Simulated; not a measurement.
# Sr2Co4Nb4, PBE: a self-consistent calculation at fixed positions

Program: an electronic-structure code (development build), plane waves with its own PAW datasets. The cell is disordered. It was generated, and needn't be a real material.

## Input

Lengths are in Å, energies in eV and positions fractional. Keys for the starting density, mixing and convergence are left out.

```yaml
crystal:
  lattice:
    - [5.729205, 0.522202, 0.177087]
    - [-0.736704, 5.702061, 1.133325]
    - [0.06936, 0.524756, 5.449742]
  atoms:
    - { symbol: Sr, position: [0.964981, 0.536613, 0.401146] }
    - { symbol: Sr, position: [0.819, 0.044676, 0.339609] }
    - { symbol: Co, position: [0.843061, 0.668718, 0.919649] }
    - { symbol: Co, position: [0.012832, 0.1247, 0.739208] }
    - { symbol: Co, position: [0.521885, 0.829895, 0.731024] }
    - { symbol: Co, position: [0.610203, 0.335526, 0.960383] }
    - { symbol: Nb, position: [0.474672, 0.593075, 0.429283] }
    - { symbol: Nb, position: [0.208895, 0.467207, 0.873492] }
    - { symbol: Nb, position: [0.298481, 0.190268, 0.361893] }
    - { symbol: Nb, position: [0.260271, 0.903244, 0.064261] }
kpoints:
  mp_grid: { grid: [3, 3, 4], shift: [0.5, 0.5, 0.5] }
magnetization:
  spin_polarized: false
scf:
  occupations: { method: fermi_dirac }
  lower_state_search: "off"
hamiltonian:
  pseudopotentials: { kind: paw }
  xc: pbe
basis:
  ecutwfc: 420
```

## Result

- Free energy: -45792.4134 eV per cell, -4579.2413 eV per atom (its zero depends on the PAW datasets)
- Energy extrapolated to zero smearing: -45792.1865 eV per cell
- Valence electrons: 140
- k-points at the start of the run: 18
- Spin: not polarised

Electrons near each atom are the smooth valence density's integral over a sphere (radii in Å: Sr 1.40, Co 1.39, Nb 1.40). The spheres may overlap, only waves up to 11 Å⁻¹ are summed, and the values aren't ionic charges.

| Atom | Electrons |
|---|---|
| Sr 1 | 8.61 |
| Sr 2 | 8.45 |
| Co 3 | 16.78 |
| Co 4 | 16.83 |
| Co 5 | 16.84 |
| Co 6 | 16.62 |
| Nb 7 | 11.58 |
| Nb 8 | 11.54 |
| Nb 9 | 11.59 |
| Nb 10 | 11.56 |

Long-wave Fourier components of the smooth valence density, as its integral over the cell times exp(-iG·r), in electrons:

| h k l | d, Å | Re | Im |
|---|---|---|---|
| 1 0 0 | 5.741 | -4.11 | -0.45 |
| 0 1 0 | 5.612 | -3.82 | 2.33 |
| 0 0 1 | 5.239 | 16.0 | 21.9 |
| 0 1 1 | 4.531 | -14.9 | 3.98 |
| 1 -1 0 | 4.112 | 13.0 | 1.68 |
| 1 0 1 | 3.998 | -6.35 | 10.8 |
| 1 1 0 | 3.921 | -2.31 | -15.5 |
| 1 0 -1 | 3.753 | 8.76 | 4.73 |
| 1 1 1 | 3.585 | 16.9 | 3.39 |
| 1 -1 -1 | 3.529 | 11.4 | -33.2 |
| 0 1 -1 | 3.378 | -1.38 | -0.63 |
| 1 -1 1 | 3.004 | -22.8 | -21.7 |
| 2 0 0 | 2.871 | 11.4 | 2.48 |
| 0 2 1 | 2.834 | -12.6 | 8.34 |

This state isn't known to be the ground state.
